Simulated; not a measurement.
# N2H4, PBE0: a self-consistent calculation at fixed positions

Program: an electronic-structure code (development build), plane waves with its own PAW datasets. The system is an isolated atom, molecule or cluster in a periodic box.

## Input

Lengths are in Å, energies in eV and positions fractional. Keys for the starting density, mixing and convergence are left out.

```yaml
crystal:
  lattice:
    - [13.021943, 0.0, 0.0]
    - [0.0, 12.419243, 0.0]
    - [0.0, 0.0, 12.213647]
  atoms:
    - { symbol: "N", position: [0.492679196, 0.421758853, 0.501484007] }
    - { symbol: "N", position: [0.520667426, 0.510642702, 0.571141566] }
    - { symbol: H, position: [0.513418833, 0.43726587, 0.428858434] }
    - { symbol: H, position: [0.402238413, 0.428840109, 0.509730288] }
    - { symbol: H, position: [0.482269474, 0.578241147, 0.5393829] }
    - { symbol: H, position: [0.597761587, 0.519411106, 0.553673806] }
kpoints:
  mp_grid: { grid: [1, 1, 1], shift: [0, 0, 0] }
magnetization:
  spin_polarized: false
scf:
  occupations: { method: gaussian, width: 0.1384 }
hamiltonian:
  pseudopotentials: { kind: paw }
  xc: pbe0
basis:
  ecutwfc: 420
```

## Result

- Free energy: -830.7197 eV per cell, -138.4533 eV per atom (its zero depends on the PAW datasets)
- Valence electrons: 14
- k-points at the start of the run: 1
- Spin: not polarised

Electrons near each atom are the smooth valence density's integral over a sphere (radii in Å: N 1.02, H 0.66). The spheres may overlap, only waves up to 11 Å⁻¹ are summed, and the values aren't ionic charges.

| Atom | Electrons |
|---|---|
| N 1 | 5.41 |
| N 2 | 5.44 |
| H 3 | 1.12 |
| H 4 | 0.73 |
| H 5 | 0.92 |
| H 6 | 0.95 |

Long-wave Fourier components of the smooth valence density, as its integral over the cell times exp(-iG·r), in electrons:

| h k l | d, Å | Re | Im |
|---|---|---|---|
| 1 0 0 | 13.022 | -13.3 | 0.41 |
| 0 1 0 | 12.419 | -12.7 | -2.33 |
| 0 0 1 | 12.214 | -12.9 | 2.52 |
| 1 1 0 | 8.987 | 11.8 | 1.77 |
| 1 -1 0 | 8.987 | 12.4 | -2.70 |
| 1 0 1 | 8.908 | 11.9 | -2.70 |
| 1 0 -1 | 8.908 | 12.7 | 2.09 |
| 0 1 1 | 8.708 | 11.3 | -0.15 |
| 0 1 -1 | 8.708 | 12.0 | 4.73 |
| 1 1 1 | 7.239 | -10.1 | 0.44 |
| 1 1 -1 | 7.239 | -11.5 | -4.10 |
| 1 -1 1 | 7.239 | -11.4 | 4.91 |
| 1 -1 -1 | 7.239 | -11.5 | 0.20 |
| 2 0 0 | 6.511 | 11.6 | -0.76 |

This state isn't known to be the ground state.
